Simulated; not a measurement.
# Ba2MnO6, r2SCAN: a self-consistent calculation at fixed positions

Program: an electronic-structure code (development build), plane waves with its own PAW datasets. The cell is a crystal's, with a point defect. It was generated, and needn't be a real material.

## Input

Lengths are in Å, energies in eV and positions fractional. Keys for the starting density, mixing and convergence are left out.

```yaml
crystal:
  lattice:
    - [-0.08446, 4.066156, 4.168572]
    - [4.126124, -0.035612, 4.119724]
    - [4.106611, 3.997796, -0.0161]
  atoms:
    - { symbol: Ba, position: [0.274539, 0.279112, 0.228909] }
    - { symbol: Ba, position: [0.730622, 0.743436, 0.767882] }
    - { symbol: Mn, position: [0.010355, 0.016711, 0.991561] }
    - { symbol: O, position: [0.784773, 0.264741, 0.216813] }
    - { symbol: O, position: [0.285908, 0.72987, 0.266401] }
    - { symbol: O, position: [0.295109, 0.724169, 0.741969] }
    - { symbol: O, position: [0.73694, 0.24779, 0.769752] }
    - { symbol: O, position: [0.293962, 0.234508, 0.720858] }
    - { symbol: O, position: [0.759268, 0.73726, 0.276476] }
kpoints:
  mp_grid: { grid: [4, 4, 4], shift: [0.0, 0.0, 0.5] }
magnetization:
  spin_polarized: false
scf:
  occupations: { method: fermi_dirac, width: 0.0872 }
  lower_state_search: "off"
hamiltonian:
  pseudopotentials: { kind: paw }
  xc: r2scan
basis:
  ecutwfc: 500
```

## Result

- Free energy: -19239.0435 eV per cell, -2137.6715 eV per atom (its zero depends on the PAW datasets)
- Energy extrapolated to zero smearing: -19238.9175 eV per cell
- Valence electrons: 71
- k-points at the start of the run: 32
- Spin: not polarised

Electrons near each atom are the smooth valence density's integral over a sphere (radii in Å: Ba 1.40, Mn 1.40, O 0.95). The spheres may overlap, only waves up to 11 Å⁻¹ are summed, and the values aren't ionic charges.

| Atom | Electrons |
|---|---|
| Ba 1 | 7.35 |
| Ba 2 | 7.36 |
| Mn 3 | 14.43 |
| O 4 | 5.46 |
| O 5 | 5.37 |
| O 6 | 5.39 |
| O 7 | 5.42 |
| O 8 | 5.42 |
| O 9 | 5.39 |

Long-wave Fourier components of the smooth valence density, as its integral over the cell times exp(-iG·r), in electrons:

| h k l | d, Å | Re | Im |
|---|---|---|---|
| 1 0 0 | 4.834 | 7.56 | -0.38 |
| 0 1 0 | 4.759 | 9.07 | -1.27 |
| 0 0 1 | 4.727 | 12.9 | 0.76 |
| 1 1 1 | 4.704 | 13.5 | -1.50 |
| 0 1 1 | 4.157 | 11.3 | -1.11 |
| 1 1 0 | 4.152 | 11.3 | -2.52 |
| 1 0 1 | 4.049 | 11.5 | -1.07 |
| 1 0 -1 | 2.961 | 8.66 | 3.74 |
| 1 -1 0 | 2.938 | 8.26 | 2.21 |
| 1 2 1 | 2.915 | 7.39 | -3.24 |
| 2 1 1 | 2.910 | 7.52 | -1.66 |
| 0 1 -1 | 2.888 | 7.44 | -5.13 |
| 1 1 2 | 2.865 | 7.54 | 0.01 |
| 1 -1 -1 | 2.531 | 6.48 | 0.36 |

This state isn't known to be the ground state.
